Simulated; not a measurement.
# Sb, a composed functional: a self-consistent calculation at fixed positions

Program: an electronic-structure code (development build), plane waves with its own PAW datasets. The cell matches entry 9013008 of the Crystallography Open Database, at 1.017 times its volume per atom.

## Input

Lengths are in Å, energies in eV and positions fractional. Keys for the starting density, mixing and convergence are left out.

```yaml
crystal:
  lattice:
    - [3.177833, 0.0, 0.0]
    - [0.0, 3.177833, 0.0]
    - [0.0, 0.0, 3.177833]
  atoms:
    - { symbol: Sb, position: [0.0, 0.0, 0.0] }
kpoints:
  mp_grid: { grid: [6, 6, 6], shift: [0.0, 0.0, 0.0] }
magnetization:
  spin_polarized: false
scf:
  occupations: { method: fermi_dirac }
  lower_state_search: "off"
hamiltonian:
  pseudopotentials: { kind: paw }
  xc:
    exchange: { pbe: { weight: 1.0, kappa: 0.714, mu: 0.1231 } }
    correlation: lyp
basis:
  ecutwfc: 420
```

## Result

- Free energy: -6393.3117 eV per cell, -6393.3117 eV per atom (its zero depends on the PAW datasets)
- Energy extrapolated to zero smearing: -6393.3021 eV per cell
- Valence electrons: 15
- k-points at the start of the run: 20
- Spin: not polarised

Electrons near each atom are the smooth valence density's integral over a sphere (radii in Å: Sb 1.40). The spheres may overlap, only waves up to 11 Å⁻¹ are summed, and the values aren't ionic charges.

| Atom | Electrons |
|---|---|
| Sb 1 | 12.98 |

Long-wave Fourier components of the smooth valence density, as its integral over the cell times exp(-iG·r), in electrons:

| h k l | d, Å | Re | Im |
|---|---|---|---|
| 0 0 1 | 3.178 | 9.26 | 0.00 |
| 0 1 0 | 3.178 | 9.26 | 0.00 |
| 1 0 0 | 3.178 | 9.26 | 0.00 |
| 0 1 1 | 2.247 | 6.67 | 0.00 |
| 0 1 -1 | 2.247 | 6.67 | 0.00 |
| 1 0 1 | 2.247 | 6.67 | 0.00 |
| 1 0 -1 | 2.247 | 6.67 | 0.00 |
| 1 1 0 | 2.247 | 6.67 | 0.00 |
| 1 -1 0 | 2.247 | 6.67 | 0.00 |
| 1 1 1 | 1.835 | 5.21 | 0.00 |
| 1 1 -1 | 1.835 | 5.21 | 0.00 |
| 1 -1 1 | 1.835 | 5.21 | 0.00 |
| 1 -1 -1 | 1.835 | 5.21 | 0.00 |
| 0 0 2 | 1.589 | 4.36 | 0.00 |

This state isn't known to be the ground state.
